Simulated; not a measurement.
# LiBPb4Si, r2SCAN: a self-consistent calculation at fixed positions

Program: an electronic-structure code (development build), plane waves with its own PAW datasets. The cell is a known structure type with other elements put in, then strained and with its atoms displaced. It was generated, and needn't be a real material.

## Input

Lengths are in Å, energies in eV and positions fractional. Keys for the starting density, mixing and convergence are left out.

```yaml
crystal:
  lattice:
    - [-0.020856, 5.904241, 0.056265]
    - [5.906662, -0.020856, 0.029172]
    - [2.920326, 2.898147, -4.668205]
  atoms:
    - { symbol: Li, position: [0.488713, 0.511086, 0.993788] }
    - { symbol: B, position: [0.735776, 0.222485, 0.511813] }
    - { symbol: Pb, position: [0.270254, 0.397874, 0.743744] }
    - { symbol: Pb, position: [0.608357, 0.028174, 0.283472] }
    - { symbol: Pb, position: [0.970238, 0.867967, 0.740122] }
    - { symbol: Pb, position: [0.149643, 0.718492, 0.264979] }
    - { symbol: Si, position: [0.989665, 0.998221, 0.017089] }
kpoints:
  mp_grid: { grid: [4, 4, 4], shift: [0.0, 0.0, 0.0] }
magnetization:
  spin_polarized: false
scf:
  occupations: { method: gaussian, width: 0.048 }
  lower_state_search: "off"
hamiltonian:
  pseudopotentials: { kind: paw }
  xc: r2scan
basis:
  ecutwfc: 500
```

## Result

- Free energy: -48674.1638 eV per cell, -6953.4520 eV per atom (its zero depends on the PAW datasets)
- Energy extrapolated to zero smearing: -48674.1618 eV per cell
- Valence electrons: 66
- k-points at the start of the run: 36
- Spin: not polarised

Electrons near each atom are the smooth valence density's integral over a sphere (radii in Å: Li 1.40, B 1.15, Pb 1.40, Si 1.40). The spheres may overlap, only waves up to 11 Å⁻¹ are summed, and the values aren't ionic charges.

| Atom | Electrons |
|---|---|
| Li 1 | 2.66 |
| B 2 | 2.14 |
| Pb 3 | 12.30 |
| Pb 4 | 12.35 |
| Pb 5 | 12.27 |
| Pb 6 | 12.26 |
| Si 7 | 4.77 |

Long-wave Fourier components of the smooth valence density, as its integral over the cell times exp(-iG·r), in electrons:

| h k l | d, Å | Re | Im |
|---|---|---|---|
| 1 0 0 | 5.045 | 7.30 | -8.45 |
| 0 1 0 | 5.026 | 7.82 | 8.22 |
| 0 1 1 | 4.982 | 5.08 | -8.46 |
| 1 0 1 | 4.960 | 7.48 | 8.19 |
| 0 0 1 | 4.710 | -1.75 | 0.24 |
| 1 -1 0 | 4.191 | -0.56 | 2.41 |
| 1 1 1 | 4.160 | 0.49 | -3.39 |
| 1 1 0 | 3.150 | 4.95 | 25.7 |
| 1 -1 -1 | 3.141 | 6.49 | -25.5 |
| 1 -1 1 | 3.121 | 5.42 | 25.0 |
| 1 1 2 | 3.087 | 1.51 | -25.2 |
| 0 2 1 | 2.953 | -16.5 | 1.51 |
| 2 0 1 | 2.952 | -14.8 | 2.86 |
| 1 0 -1 | 2.794 | -4.53 | -8.33 |

This state isn't known to be the ground state.
